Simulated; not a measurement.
# SnF2N2H4, r2SCAN: a self-consistent calculation at fixed positions

Program: an electronic-structure code (development build), plane waves with its own PAW datasets. The cell is a slab in vacuum. It was generated, and needn't be a real material.

## Input

Lengths are in Å, energies in eV and positions fractional. Keys for the starting density, mixing and convergence are left out.

```yaml
crystal:
  lattice:
    - [5.175172, 0.0, 0.0]
    - [-1.535245, 7.209306, 0.0]
    - [0.0, 0.0, 18.68107359]
  atoms:
    - { symbol: Sn, position: [0.046675, 0.157628, 0.49828236] }
    - { symbol: F, position: [0.76725, 0.273431, 0.45500597] }
    - { symbol: F, position: [0.316879, 0.025846, 0.54499403] }
    - { symbol: "N", position: [0.800135, 0.881883, 0.47933656] }
    - { symbol: "N", position: [0.294726, 0.423962, 0.52570756] }
    - { symbol: H, position: [0.59282, 0.881928, 0.47798282] }
    - { symbol: H, position: [0.490973, 0.425591, 0.52241735] }
    - { symbol: H, position: [0.826236, 0.782961, 0.51054994] }
    - { symbol: H, position: [0.259477, 0.52736, 0.48584933] }
kpoints:
  mp_grid: { grid: [4, 3, 1], shift: [0.0, 0.5, 0.0] }
magnetization:
  spin_polarized: false
scf:
  occupations: { method: fermi_dirac }
  lower_state_search: "off"
hamiltonian:
  pseudopotentials: { kind: paw }
  xc: r2scan
efield:
  axis: 3
  dipole_correction: true
  amplitude: 0.211
basis:
  ecutwfc: 500
```

## Result

- Free energy: -8491.1497 eV per cell, -943.4611 eV per atom (its zero depends on the PAW datasets)
- Energy extrapolated to zero smearing: -8491.1497 eV per cell
- Valence electrons: 42
- k-points at the start of the run: 7
- Spin: not polarised

Electrons near each atom are the smooth valence density's integral over a sphere (radii in Å: Sn 1.40, F 0.96, N 1.02, H 0.66). The spheres may overlap, only waves up to 11 Å⁻¹ are summed, and the values aren't ionic charges.

| Atom | Electrons |
|---|---|
| Sn 1 | 12.21 |
| F 2 | 6.71 |
| F 3 | 6.68 |
| N 4 | 5.19 |
| N 5 | 5.09 |
| H 6 | 0.85 |
| H 7 | 0.96 |
| H 8 | 1.06 |
| H 9 | 0.81 |

Long-wave Fourier components of the smooth valence density, as its integral over the cell times exp(-iG·r), in electrons:

| h k l | d, Å | Re | Im |
|---|---|---|---|
| 0 0 1 | 18.681 | -40.8 | -0.02 |
| 0 0 2 | 9.341 | 37.3 | 0.04 |
| 0 1 0 | 7.209 | 10.9 | -15.7 |
| 0 1 1 | 6.726 | -11.4 | 16.1 |
| 0 1 -1 | 6.726 | -9.77 | 14.4 |
| 0 0 3 | 6.227 | -32.1 | -0.06 |
| 0 1 2 | 5.707 | 11.2 | -15.5 |
| 0 1 -2 | 5.707 | 8.18 | -12.3 |
| 1 0 0 | 5.062 | 7.45 | -2.32 |
| 1 0 1 | 4.886 | -2.63 | 0.83 |
| 1 0 -1 | 4.886 | -12.2 | 3.77 |
| 0 1 3 | 4.713 | -10.4 | 13.9 |
| 0 1 -3 | 4.713 | -6.36 | 9.88 |
| 0 0 4 | 4.670 | 25.9 | 0.10 |

This state isn't known to be the ground state.
